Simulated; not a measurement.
# Sn3Y3Ge2Ni, r2SCAN: a self-consistent calculation at fixed positions

Program: an electronic-structure code (development build), plane waves with its own PAW datasets. The cell is a known structure type with other elements put in, at an estimated volume. It was generated, and needn't be a real material.

## Input

Lengths are in Å, energies in eV and positions fractional. Keys for the starting density, mixing and convergence are left out.

```yaml
crystal:
  lattice:
    - [7.346983, 0.0, 0.0]
    - [0.0, 7.346983, 0.0]
    - [0.0, 0.0, 4.39512]
  atoms:
    - { symbol: Sn, position: [0.2268, 0.0, 0.5] }
    - { symbol: Sn, position: [0.7732, 0.7732, 0.5] }
    - { symbol: Sn, position: [0.0, 0.2268, 0.5] }
    - { symbol: "Y", position: [0.5963, 0.0, 0.0] }
    - { symbol: "Y", position: [0.4037, 0.4037, 0.0] }
    - { symbol: "Y", position: [0.0, 0.5963, 0.0] }
    - { symbol: Ge, position: [0.33333, 0.66667, 0.5] }
    - { symbol: Ge, position: [0.66667, 0.33333, 0.5] }
    - { symbol: Ni, position: [0.0, 0.0, 0.0] }
kpoints:
  mp_grid: { grid: [3, 3, 4], shift: [0.5, 0.5, 0.5] }
magnetization:
  spin_polarized: false
scf:
  occupations: { method: gaussian, width: 0.0827 }
  lower_state_search: "off"
hamiltonian:
  pseudopotentials: { kind: paw }
  xc: r2scan
basis:
  ecutwfc: 500
```

## Result

- Free energy: -44146.4385 eV per cell, -4905.1598 eV per atom (its zero depends on the PAW datasets)
- Energy extrapolated to zero smearing: -44146.4286 eV per cell
- Valence electrons: 121
- k-points at the start of the run: 8
- Spin: not polarised

Electrons near each atom are the smooth valence density's integral over a sphere (radii in Å: Sn 1.40, Y 1.40, Ge 1.40, Ni 1.38). The spheres may overlap, only waves up to 11 Å⁻¹ are summed, and the values aren't ionic charges.

| Atom | Electrons |
|---|---|
| Sn 1 | 12.52 |
| Sn 2 | 12.33 |
| Sn 3 | 12.52 |
| Y 4 | 8.77 |
| Y 5 | 8.80 |
| Y 6 | 8.77 |
| Ge 7 | 12.88 |
| Ge 8 | 12.88 |
| Ni 9 | 17.43 |

Long-wave Fourier components of the smooth valence density, as its integral over the cell times exp(-iG·r), in electrons:

| h k l | d, Å | Re | Im |
|---|---|---|---|
| 0 1 0 | 7.347 | 14.3 | 0.05 |
| 1 0 0 | 7.347 | 14.3 | 0.05 |
| 1 1 0 | 5.195 | 22.6 | -2.25 |
| 1 -1 0 | 5.195 | 13.6 | 0.00 |
| 0 0 1 | 4.395 | -17.1 | 0.00 |
| 0 1 1 | 3.772 | 9.25 | 0.03 |
| 0 1 -1 | 3.772 | 9.25 | 0.03 |
| 1 0 1 | 3.772 | 9.25 | 0.03 |
| 1 0 -1 | 3.772 | 9.25 | 0.03 |
| 0 2 0 | 3.674 | 6.12 | -0.02 |
| 2 0 0 | 3.674 | 6.12 | -0.02 |
| 1 1 1 | 3.355 | -7.59 | 27.2 |
| 1 1 -1 | 3.355 | -7.59 | 27.2 |
| 1 -1 1 | 3.355 | 9.43 | 0.00 |

This state isn't known to be the ground state.
